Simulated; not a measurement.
# Li2In2O6, r2SCAN: a self-consistent calculation at fixed positions

Program: an electronic-structure code (development build), plane waves with its own PAW datasets. The cell is a known structure type with other elements put in, then strained and with its atoms displaced. It was generated, and needn't be a real material.

## Input

Lengths are in Å, energies in eV and positions fractional. Keys for the starting density, mixing and convergence are left out.

```yaml
crystal:
  lattice:
    - [-0.018175, -2.994689, 4.43836]
    - [2.519021, -1.705912, -4.459728]
    - [3.272596, 1.733608, 4.455108]
  atoms:
    - { symbol: Li, position: [0.637237, 0.368782, 0.091096] }
    - { symbol: Li, position: [0.351972, 0.624812, 0.91199] }
    - { symbol: In, position: [0.848436, 0.158275, 0.449174] }
    - { symbol: In, position: [0.150206, 0.864518, 0.543174] }
    - { symbol: O, position: [0.048489, 0.56145, 0.755493] }
    - { symbol: O, position: [0.436064, 0.218343, 0.738904] }
    - { symbol: O, position: [0.768328, 0.951905, 0.753926] }
    - { symbol: O, position: [0.959326, 0.450418, 0.262118] }
    - { symbol: O, position: [0.547669, 0.776196, 0.26288] }
    - { symbol: O, position: [0.214959, 0.044063, 0.26642] }
kpoints:
  mp_grid: { grid: [4, 4, 4], shift: [0.0, 0.5, 0.0] }
magnetization:
  spin_polarized: false
scf:
  occupations: { method: fermi_dirac }
  lower_state_search: "off"
hamiltonian:
  pseudopotentials: { kind: paw }
  xc: r2scan
basis:
  ecutwfc: 500
```

## Result

- Free energy: -15038.5667 eV per cell, -1503.8567 eV per atom (its zero depends on the PAW datasets)
- Energy extrapolated to zero smearing: -15038.3254 eV per cell
- Valence electrons: 68
- k-points at the start of the run: 32
- Spin: not polarised

Electrons near each atom are the smooth valence density's integral over a sphere (radii in Å: Li 1.40, In 1.40, O 0.95). The spheres may overlap, only waves up to 11 Å⁻¹ are summed, and the values aren't ionic charges.

| Atom | Electrons |
|---|---|
| Li 1 | 2.82 |
| Li 2 | 2.96 |
| In 3 | 11.93 |
| In 4 | 12.05 |
| O 5 | 5.49 |
| O 6 | 5.59 |
| O 7 | 5.54 |
| O 8 | 5.58 |
| O 9 | 5.56 |
| O 10 | 5.60 |

Long-wave Fourier components of the smooth valence density, as its integral over the cell times exp(-iG·r), in electrons:

| h k l | d, Å | Re | Im |
|---|---|---|---|
| 0 0 1 | 4.884 | -16.8 | -0.46 |
| 1 -1 1 | 4.451 | 9.43 | 1.56 |
| 0 1 0 | 4.432 | 10.6 | -0.37 |
| 1 0 0 | 4.390 | 10.4 | -0.73 |
| 1 -1 0 | 3.938 | -9.82 | -0.31 |
| 0 1 -1 | 3.917 | -11.0 | 0.60 |
| 1 0 1 | 3.906 | -9.53 | -0.13 |
| 1 -1 2 | 2.883 | -12.0 | -1.95 |
| 0 1 1 | 2.881 | -12.4 | 1.04 |
| 1 0 -1 | 2.862 | -11.3 | 0.88 |
| 1 -2 1 | 2.699 | 6.62 | 2.49 |
| 2 -1 1 | 2.677 | 4.04 | 1.01 |
| 1 1 0 | 2.662 | 5.15 | -0.69 |
| 1 -1 -1 | 2.482 | 0.19 | 0.39 |

This state isn't known to be the ground state.
